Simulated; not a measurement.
# AgZr, r2SCAN: a self-consistent calculation at fixed positions

Program: an electronic-structure code (development build), plane waves with its own PAW datasets. The cell is a known structure type with other elements put in, at an estimated volume. It was generated, and needn't be a real material.

## Input

Lengths are in Å, energies in eV and positions fractional. Keys for the starting density, mixing and convergence are left out.

```yaml
crystal:
  lattice:
    - [3.375231, 0.0, 0.0]
    - [0.0, 3.375231, 0.0]
    - [0.0, 0.0, 3.375231]
  atoms:
    - { symbol: Ag, position: [0.0, 0.0, 0.0] }
    - { symbol: Zr, position: [0.5, 0.5, 0.5] }
kpoints:
  mp_grid: { grid: [5, 5, 5], shift: [0.0, 0.0, 0.0] }
magnetization:
  spin_polarized: false
scf:
  occupations: { method: fermi_dirac }
  lower_state_search: "off"
hamiltonian:
  pseudopotentials: { kind: paw }
  xc: r2scan
basis:
  ecutwfc: 500
```

## Result

- Free energy: -11798.8878 eV per cell, -5899.4439 eV per atom (its zero depends on the PAW datasets)
- Energy extrapolated to zero smearing: -11798.8447 eV per cell
- Valence electrons: 31
- k-points at the start of the run: 10
- Spin: not polarised

Electrons near each atom are the smooth valence density's integral over a sphere (radii in Å: Ag 1.40, Zr 1.40). The spheres may overlap, only waves up to 11 Å⁻¹ are summed, and the values aren't ionic charges.

| Atom | Electrons |
|---|---|
| Ag 1 | 18.34 |
| Zr 2 | 9.97 |

Long-wave Fourier components of the smooth valence density, as the integral over the cell of the density times exp(-iG·r), in electrons:

| h k l | d, Å | Re | Im |
|---|---|---|---|
| 0 0 1 | 3.375 | 7.01 | 0.00 |
| 0 1 0 | 3.375 | 7.01 | 0.00 |
| 1 0 0 | 3.375 | 7.01 | 0.00 |
| 0 1 1 | 2.387 | 14.6 | 0.00 |
| 0 1 -1 | 2.387 | 14.6 | 0.00 |
| 1 0 1 | 2.387 | 14.6 | 0.00 |
| 1 0 -1 | 2.387 | 14.6 | 0.00 |
| 1 1 0 | 2.387 | 14.6 | 0.00 |
| 1 -1 0 | 2.387 | 14.6 | 0.00 |
| 1 1 1 | 1.949 | 4.95 | 0.00 |
| 1 1 -1 | 1.949 | 4.95 | 0.00 |
| 1 -1 1 | 1.949 | 4.95 | 0.00 |
| 1 -1 -1 | 1.949 | 4.95 | 0.00 |
| 0 0 2 | 1.688 | 8.54 | 0.00 |

This state isn't known to be the ground state.
